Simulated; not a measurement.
# F2O4Sr2Bi2, r2SCAN: a self-consistent calculation at fixed positions

Program: an electronic-structure code (development build), plane waves with its own PAW datasets. The cell is a known structure type with other elements put in, at an estimated volume. It was generated, and needn't be a real material.

## Input

Lengths are in Å, energies in eV and positions fractional. Keys for the starting density, mixing and convergence are left out.

```yaml
crystal:
  lattice:
    - [5.325704, 0.0, 0.0]
    - [2.662852, -6.137306, 0.0]
    - [0.0, 0.0, -5.202363]
  atoms:
    - { symbol: F, position: [0.7445, 0.511, 0.75] }
    - { symbol: F, position: [0.2555, 0.489, 0.25] }
    - { symbol: O, position: [0.247, 0.0, 0.0] }
    - { symbol: O, position: [0.753, 0.0, 0.5] }
    - { symbol: O, position: [0.753, 0.0, 0.0] }
    - { symbol: O, position: [0.247, 0.0, 0.5] }
    - { symbol: Sr, position: [0.405, 0.19, 0.75] }
    - { symbol: Sr, position: [0.595, 0.81, 0.25] }
    - { symbol: Bi, position: [0.0739, 0.8522, 0.75] }
    - { symbol: Bi, position: [0.9261, 0.1478, 0.25] }
kpoints:
  mp_grid: { grid: [4, 3, 4], shift: [0.0, 0.0, 0.5] }
magnetization:
  spin_polarized: false
scf:
  occupations: { method: fermi_dirac }
  lower_state_search: "off"
hamiltonian:
  pseudopotentials: { kind: paw }
  xc: r2scan
basis:
  ecutwfc: 500
```

## Result

- Free energy: -35830.0268 eV per cell, -3583.0027 eV per atom (its zero depends on the PAW datasets)
- Energy extrapolated to zero smearing: -35830.0268 eV per cell
- Valence electrons: 88
- k-points at the start of the run: 14
- Spin: not polarised

Electrons near each atom are the smooth valence density's integral over a sphere (radii in Å: F 0.96, O 0.95, Sr 1.40, Bi 1.40). The spheres may overlap, only waves up to 11 Å⁻¹ are summed, and the values aren't ionic charges.

| Atom | Electrons |
|---|---|
| F 1 | 6.65 |
| F 2 | 6.65 |
| O 3 | 5.93 |
| O 4 | 5.93 |
| O 5 | 5.93 |
| O 6 | 5.93 |
| Sr 7 | 8.42 |
| Sr 8 | 8.42 |
| Bi 9 | 13.22 |
| Bi 10 | 13.22 |

Long-wave Fourier components of the smooth valence density, as its integral over the cell times exp(-iG·r), in electrons:

| h k l | d, Å | Re | Im |
|---|---|---|---|
| 0 1 0 | 6.137 | 29.8 | 0.00 |
| 1 0 0 | 4.886 | 8.25 | 0.00 |
| 1 1 0 | 4.886 | 8.25 | 0.00 |
| 0 1 1 | 3.969 | -5.45 | 0.00 |
| 0 1 -1 | 3.969 | 5.45 | 0.00 |
| 1 0 1 | 3.561 | 2.55 | 0.00 |
| 1 0 -1 | 3.561 | -2.55 | 0.00 |
| 1 1 1 | 3.561 | -2.55 | 0.00 |
| 1 1 -1 | 3.561 | 2.55 | 0.00 |
| 1 2 0 | 3.245 | 6.47 | 0.00 |
| 1 -1 0 | 3.245 | 6.47 | 0.00 |
| 0 2 0 | 3.069 | 18.0 | 0.00 |
| 1 2 1 | 2.753 | -33.1 | 0.00 |
| 1 2 -1 | 2.753 | 33.1 | 0.00 |

This state isn't known to be the ground state.
